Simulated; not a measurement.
# Sn2Eu2Au2, a composed functional: a self-consistent calculation at fixed positions

Program: an electronic-structure code (development build), plane waves with its own PAW datasets. The cell is a known structure type with other elements put in, at an estimated volume. It was generated, and needn't be a real material.

## Input

Lengths are in Å, energies in eV and positions fractional. Keys for the starting density, mixing and convergence are left out.

```yaml
crystal:
  lattice:
    - [2.381528, 4.124927, 0.0]
    - [-2.381528, 4.124927, 0.0]
    - [0.0, 0.0, 7.575474]
  atoms:
    - { symbol: Sn, position: [0.6667, 0.6666, 0.47249] }
    - { symbol: Sn, position: [0.3334, 0.3333, 0.97249] }
    - { symbol: Eu, position: [0.0, 0.0, 0.2498], spin: 7.0 }
    - { symbol: Eu, position: [0.0, 0.0, 0.7498], spin: -7.0 }
    - { symbol: Au, position: [0.6667, 0.6666, 0.07] }
    - { symbol: Au, position: [0.3334, 0.3333, 0.57] }
kpoints:
  mp_grid: { grid: [5, 5, 3], shift: [0, 0, 0] }
magnetization:
  spin_polarized: true
scf:
  occupations: { method: fermi_dirac, width: 0.0353 }
hamiltonian:
  pseudopotentials: { kind: paw }
  xc: { exchange: pbe, correlation: pbe, exx: { coeff: 0.422 } }
basis:
  ecutwfc: 420
```

## Result

- Free energy: -55898.3233 eV per cell, -9316.3872 eV per atom (its zero depends on the PAW datasets)
- Energy extrapolated to zero smearing: -55898.3233 eV per cell
- Valence electrons: 100
- k-points at the start of the run: 38
- Spin: collinear
- Total spin moment of the cell: about 0.0 μB

Electrons near each atom are the smooth valence density's integral over a sphere (radii in Å: Sn 1.40, Eu 1.40, Au 1.40). The spheres may overlap, only waves up to 11 Å⁻¹ are summed, and the values aren't ionic charges. The spin moments are the program's own, from other spheres that don't overlap.

| Atom | Electrons | Spin moment, μB |
|---|---|---|
| Sn 1 | 12.30 | -0.01 |
| Sn 2 | 12.30 | 0.01 |
| Eu 3 | 14.92 | 6.93 |
| Eu 4 | 14.92 | -6.93 |
| Au 5 | 17.94 | 0.01 |
| Au 6 | 17.94 | -0.01 |

Long-wave Fourier components of the smooth valence density, as the integral over the cell of the density times exp(-iG·r), in electrons:

| h k l | d, Å | Re | Im |
|---|---|---|---|
| 0 1 0 | 4.125 | -0.39 | -0.01 |
| 1 0 0 | 4.125 | -0.39 | 0.01 |
| 1 1 0 | 4.125 | -0.38 | 0.00 |
| 0 0 2 | 3.788 | 12.7 | -15.0 |
| 0 1 1 | 3.623 | 12.8 | 5.18 |
| 0 1 -1 | 3.623 | -12.8 | 5.17 |
| 1 0 1 | 3.623 | 12.8 | 5.17 |
| 1 0 -1 | 3.623 | -12.8 | 5.18 |
| 1 1 1 | 3.623 | -12.8 | -5.18 |
| 1 1 -1 | 3.623 | 12.8 | -5.18 |
| 0 1 2 | 2.790 | -32.5 | 5.78 |
| 0 1 -2 | 2.790 | -32.5 | -5.79 |
| 1 0 2 | 2.790 | -32.5 | 5.79 |
| 1 0 -2 | 2.790 | -32.5 | -5.78 |

This state isn't known to be the ground state.
